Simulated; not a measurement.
# ReBr5YYb2, a composed functional: a self-consistent calculation at fixed positions

Program: an electronic-structure code (development build), plane waves with its own PAW datasets. The cell is a crystal's, with a point defect. It was generated, and needn't be a real material.

## Input

Lengths are in Å, energies in eV and positions fractional. Keys for the starting density, mixing and convergence are left out.

```yaml
crystal:
  lattice:
    - [0.060005, 5.196256, 5.196823]
    - [4.880464, 0.070054, 5.186774]
    - [4.932585, 5.238327, 0.017934]
  atoms:
    - { symbol: Re, position: [0.004737, 0.006699, 0.995736] }
    - { symbol: Br, position: [0.747839, 0.249936, 0.243983] }
    - { symbol: Br, position: [0.249774, 0.751898, 0.246407] }
    - { symbol: Br, position: [0.251367, 0.755577, 0.746751] }
    - { symbol: Br, position: [0.254405, 0.245787, 0.757345] }
    - { symbol: Br, position: [0.741462, 0.753346, 0.251153] }
    - { symbol: "Y", position: [0.500637, 0.495176, 0.505166] }
    - { symbol: Yb, position: [0.253444, 0.250158, 0.249158] }
    - { symbol: Yb, position: [0.745284, 0.753331, 0.749981] }
kpoints:
  mp_grid: { grid: [3, 3, 3], shift: [0.0, 0.0, 0.0] }
magnetization:
  spin_polarized: false
scf:
  occupations: { method: fermi_dirac }
  lower_state_search: "off"
hamiltonian:
  pseudopotentials: { kind: paw }
  xc:
    exchange: { pbe: { weight: 1.0, kappa: 0.977, mu: 0.1299 } }
    correlation: pbe
basis:
  ecutwfc: 420
```

## Result

- Free energy: -55547.8421 eV per cell, -6171.9825 eV per atom (its zero depends on the PAW datasets)
- Energy extrapolated to zero smearing: -55547.7701 eV per cell
- Valence electrons: 109
- k-points at the start of the run: 14
- Spin: not polarised

Electrons near each atom are the smooth valence density's integral over a sphere (radii in Å: Re 1.40, Br 1.40, Y 1.40, Yb 1.40). The spheres may overlap, only waves up to 11 Å⁻¹ are summed, and the values aren't ionic charges.

| Atom | Electrons |
|---|---|
| Re 1 | 13.70 |
| Br 2 | 6.35 |
| Br 3 | 6.19 |
| Br 4 | 6.33 |
| Br 5 | 6.22 |
| Br 6 | 6.17 |
| Y 7 | 9.31 |
| Yb 8 | 21.90 |
| Yb 9 | 21.90 |

Long-wave Fourier components of the smooth valence density, as its integral over the cell times exp(-iG·r), in electrons:

| h k l | d, Å | Re | Im |
|---|---|---|---|
| 1 1 1 | 5.917 | 4.63 | -5.95 |
| 0 0 1 | 5.890 | 4.55 | -4.80 |
| 1 0 0 | 5.822 | 2.35 | -5.74 |
| 0 1 0 | 5.808 | 4.93 | 4.58 |
| 1 1 0 | 5.183 | -15.3 | -0.76 |
| 1 0 1 | 5.181 | -5.34 | -0.44 |
| 0 1 1 | 4.876 | -15.4 | -0.17 |
| 2 1 1 | 3.674 | 48.9 | -0.66 |
| 0 1 -1 | 3.654 | 48.7 | -1.31 |
| 1 1 2 | 3.591 | 48.3 | -1.11 |
| 1 2 1 | 3.554 | 40.8 | -1.18 |
| 1 0 -1 | 3.549 | 40.8 | -0.51 |
| 1 -1 0 | 3.512 | 47.7 | 0.43 |
| 2 1 2 | 3.131 | 1.37 | 2.73 |

This state isn't known to be the ground state.
